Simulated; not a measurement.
# C2Tb, PBE: a self-consistent calculation at fixed positions

Program: an electronic-structure code (development build), plane waves with its own PAW datasets. The cell is strained, with displaced atoms. It was generated, and needn't be a real material.

## Input

Lengths are in Å, energies in eV and positions fractional. Keys for the starting density, mixing and convergence are left out.

```yaml
crystal:
  lattice:
    - [0.04434, 3.872006, 0.009243]
    - [3.66607, 0.04434, -0.043764]
    - [1.892127, 1.950375, -3.095129]
  atoms:
    - { symbol: C, position: [0.396008, 0.389164, 0.203412] }
    - { symbol: C, position: [0.592306, 0.608441, 0.802658] }
    - { symbol: Tb, position: [0.995389, 0.9975, 0.005344] }
kpoints:
  mp_grid: { grid: [6, 6, 6], shift: [0.5, 0.5, 0.0] }
magnetization:
  spin_polarized: false
scf:
  occupations: { method: fermi_dirac }
  lower_state_search: "off"
hamiltonian:
  pseudopotentials: { kind: paw }
  xc: pbe
basis:
  ecutwfc: 420
```

## Result

- Free energy: -10440.9887 eV per cell, -3480.3296 eV per atom (its zero depends on the PAW datasets)
- Energy extrapolated to zero smearing: -10440.6076 eV per cell
- Valence electrons: 27
- k-points at the start of the run: 108
- Spin: not polarised

Electrons near each atom are the smooth valence density's integral over a sphere (radii in Å: C 1.06, Tb 1.40). The spheres may overlap, only waves up to 11 Å⁻¹ are summed, and the values aren't ionic charges.

| Atom | Electrons |
|---|---|
| C 1 | 4.36 |
| C 2 | 4.36 |
| Tb 3 | 16.87 |

Long-wave Fourier components of the smooth valence density, as its integral over the cell times exp(-iG·r), in electrons:

| h k l | d, Å | Re | Im |
|---|---|---|---|
| 1 0 0 | 3.285 | 8.18 | 0.20 |
| 1 0 1 | 3.269 | 8.24 | -0.13 |
| 0 1 1 | 3.182 | 7.91 | -0.17 |
| 0 1 0 | 3.116 | 8.19 | 0.16 |
| 0 0 1 | 3.077 | 13.1 | -0.42 |
| 1 1 1 | 2.693 | 15.0 | 0.23 |
| 1 -1 0 | 2.630 | 14.6 | 0.26 |
| 1 1 2 | 2.041 | 8.82 | -0.17 |
| 1 -1 -1 | 2.020 | 8.74 | 0.41 |
| 1 1 0 | 2.013 | 8.44 | 0.38 |
| 1 -1 1 | 1.979 | 8.18 | -0.15 |
| 2 0 1 | 1.936 | 9.70 | 0.31 |
| 0 2 1 | 1.832 | 8.81 | -0.02 |
| 1 0 -1 | 1.817 | 7.12 | 0.44 |

This state isn't known to be the ground state.
